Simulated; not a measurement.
# Ru2TbSb2, PBE: a self-consistent calculation at fixed positions

Program: an electronic-structure code (development build), plane waves with its own PAW datasets. The cell is a known structure type with other elements put in, then strained and with its atoms displaced. It was generated, and needn't be a real material.

## Input

Lengths are in Å, energies in eV and positions fractional. Keys for the starting density, mixing and convergence are left out.

```yaml
crystal:
  lattice:
    - [-0.05617, 4.509504, -0.012991]
    - [4.503104, -0.05617, -0.010707]
    - [2.235997, 2.24187, -5.224505]
  atoms:
    - { symbol: Ru, position: [0.74801, 0.252709, 0.501396] }
    - { symbol: Ru, position: [0.28272, 0.773747, 0.488822] }
    - { symbol: Tb, position: [0.013804, 0.02739, 0.97045] }
    - { symbol: Sb, position: [0.339248, 0.387967, 0.308791] }
    - { symbol: Sb, position: [0.636219, 0.677662, 0.724592] }
kpoints:
  mp_grid: { grid: [4, 4, 4], shift: [0.5, 0.5, 0.0] }
magnetization:
  spin_polarized: false
scf:
  occupations: { method: fermi_dirac }
  lower_state_search: "off"
hamiltonian:
  pseudopotentials: { kind: paw }
  xc: pbe
basis:
  ecutwfc: 420
```

## Result

- Free energy: -34665.9238 eV per cell, -6933.1848 eV per atom (its zero depends on the PAW datasets)
- Energy extrapolated to zero smearing: -34665.4544 eV per cell
- Valence electrons: 81
- k-points at the start of the run: 32
- Spin: not polarised

Electrons near each atom are the smooth valence density's integral over a sphere (radii in Å: Ru 1.40, Tb 1.40, Sb 1.40). The spheres may overlap, only waves up to 11 Å⁻¹ are summed, and the values aren't ionic charges.

| Atom | Electrons |
|---|---|
| Ru 1 | 15.49 |
| Ru 2 | 15.49 |
| Tb 3 | 16.79 |
| Sb 4 | 13.65 |
| Sb 5 | 13.52 |

Long-wave Fourier components of the smooth valence density, as its integral over the cell times exp(-iG·r), in electrons:

| h k l | d, Å | Re | Im |
|---|---|---|---|
| 0 0 1 | 5.213 | -17.8 | 2.75 |
| 1 0 1 | 4.147 | 2.16 | 1.68 |
| 0 1 1 | 4.141 | 0.92 | 4.29 |
| 1 0 0 | 4.129 | -1.62 | -1.97 |
| 0 1 0 | 4.126 | 2.36 | 0.20 |
| 1 -1 0 | 3.226 | 9.53 | 6.63 |
| 1 1 1 | 3.147 | 10.0 | -2.18 |
| 1 0 2 | 2.760 | 25.0 | 1.08 |
| 0 1 2 | 2.757 | 24.4 | -4.02 |
| 1 0 -1 | 2.744 | 28.1 | -0.48 |
| 0 1 -1 | 2.744 | 23.3 | -5.13 |
| 1 -1 1 | 2.744 | 24.4 | 2.45 |
| 1 -1 -1 | 2.742 | 24.2 | -3.69 |
| 1 1 2 | 2.703 | 24.0 | 0.54 |

This state isn't known to be the ground state.
